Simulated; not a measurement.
# Zn12Y4, PBE: a self-consistent calculation at fixed positions

Program: an electronic-structure code (development build), plane waves with its own PAW datasets. The cell matches entry 2106397 of the Crystallography Open Database, at 1.024 times its volume per atom.

## Input

Lengths are in Å, energies in eV and positions fractional. Keys for the starting density, mixing and convergence are left out.

```yaml
crystal:
  lattice:
    - [6.741942, 0.0, 0.0]
    - [0.0, 4.439201, 0.0]
    - [0.0, 0.0, 10.189504]
  atoms:
    - { symbol: Zn, position: [0.2152, 0.25, 0.0499] }
    - { symbol: Zn, position: [0.2848, 0.75, 0.5499] }
    - { symbol: Zn, position: [0.7152, 0.25, 0.4501] }
    - { symbol: Zn, position: [0.7848, 0.75, 0.9501] }
    - { symbol: Zn, position: [0.5362, 0.25, 0.8956] }
    - { symbol: Zn, position: [0.9638, 0.75, 0.3956] }
    - { symbol: Zn, position: [0.0362, 0.25, 0.6044] }
    - { symbol: Zn, position: [0.4638, 0.75, 0.1044] }
    - { symbol: "Y", position: [0.2773, 0.25, 0.3387] }
    - { symbol: "Y", position: [0.2227, 0.75, 0.8387] }
    - { symbol: "Y", position: [0.7773, 0.25, 0.1613] }
    - { symbol: "Y", position: [0.7227, 0.75, 0.6613] }
    - { symbol: Zn, position: [0.9162, 0.25, 0.8549] }
    - { symbol: Zn, position: [0.5838, 0.75, 0.3549] }
    - { symbol: Zn, position: [0.4162, 0.25, 0.6451] }
    - { symbol: Zn, position: [0.0838, 0.75, 0.1451] }
kpoints:
  mp_grid: { grid: [3, 4, 2], shift: [0.0, 0.5, 0.5] }
magnetization:
  spin_polarized: false
scf:
  occupations: { method: fermi_dirac }
  lower_state_search: "off"
hamiltonian:
  pseudopotentials: { kind: paw }
  xc: pbe
basis:
  ecutwfc: 420
```

## Result

- Free energy: -55229.2065 eV per cell, -3451.8254 eV per atom (its zero depends on the PAW datasets)
- Energy extrapolated to zero smearing: -55229.0855 eV per cell
- Valence electrons: 188
- k-points at the start of the run: 4
- Spin: not polarised

Electrons near each atom are the smooth valence density's integral over a sphere (radii in Å: Zn 1.40, Y 1.40). The spheres may overlap, only waves up to 11 Å⁻¹ are summed, and the values aren't ionic charges.

| Atom | Electrons |
|---|---|
| Zn 1 | 11.35 |
| Zn 2 | 11.35 |
| Zn 3 | 11.35 |
| Zn 4 | 11.35 |
| Zn 5 | 11.24 |
| Zn 6 | 11.24 |
| Zn 7 | 11.24 |
| Zn 8 | 11.24 |
| Y 9 | 8.84 |
| Y 10 | 8.84 |
| Y 11 | 8.84 |
| Y 12 | 8.84 |
| Zn 13 | 11.37 |
| Zn 14 | 11.37 |
| Zn 15 | 11.37 |
| Zn 16 | 11.37 |

Long-wave Fourier components of the smooth valence density, as its integral over the cell times exp(-iG·r), in electrons:

| h k l | d, Å | Re | Im |
|---|---|---|---|
| 1 0 1 | 5.623 | 1.61 | 0.00 |
| 1 0 -1 | 5.623 | 1.61 | 0.00 |
| 0 0 2 | 5.095 | 19.7 | 0.00 |
| 0 1 1 | 4.070 | 18.8 | 0.00 |
| 0 1 -1 | 4.070 | -18.8 | 0.00 |
| 1 0 2 | 4.065 | -24.9 | 0.00 |
| 1 0 -2 | 4.065 | 24.9 | 0.00 |
| 1 1 1 | 3.484 | -3.55 | 0.00 |
| 1 1 -1 | 3.484 | -3.55 | 0.00 |
| 1 -1 1 | 3.484 | 3.55 | 0.00 |
| 1 -1 -1 | 3.484 | 3.55 | 0.00 |
| 2 0 0 | 3.371 | -4.77 | 0.00 |
| 2 0 1 | 3.200 | -13.0 | 0.00 |
| 2 0 -1 | 3.200 | 13.0 | 0.00 |

This state isn't known to be the ground state.
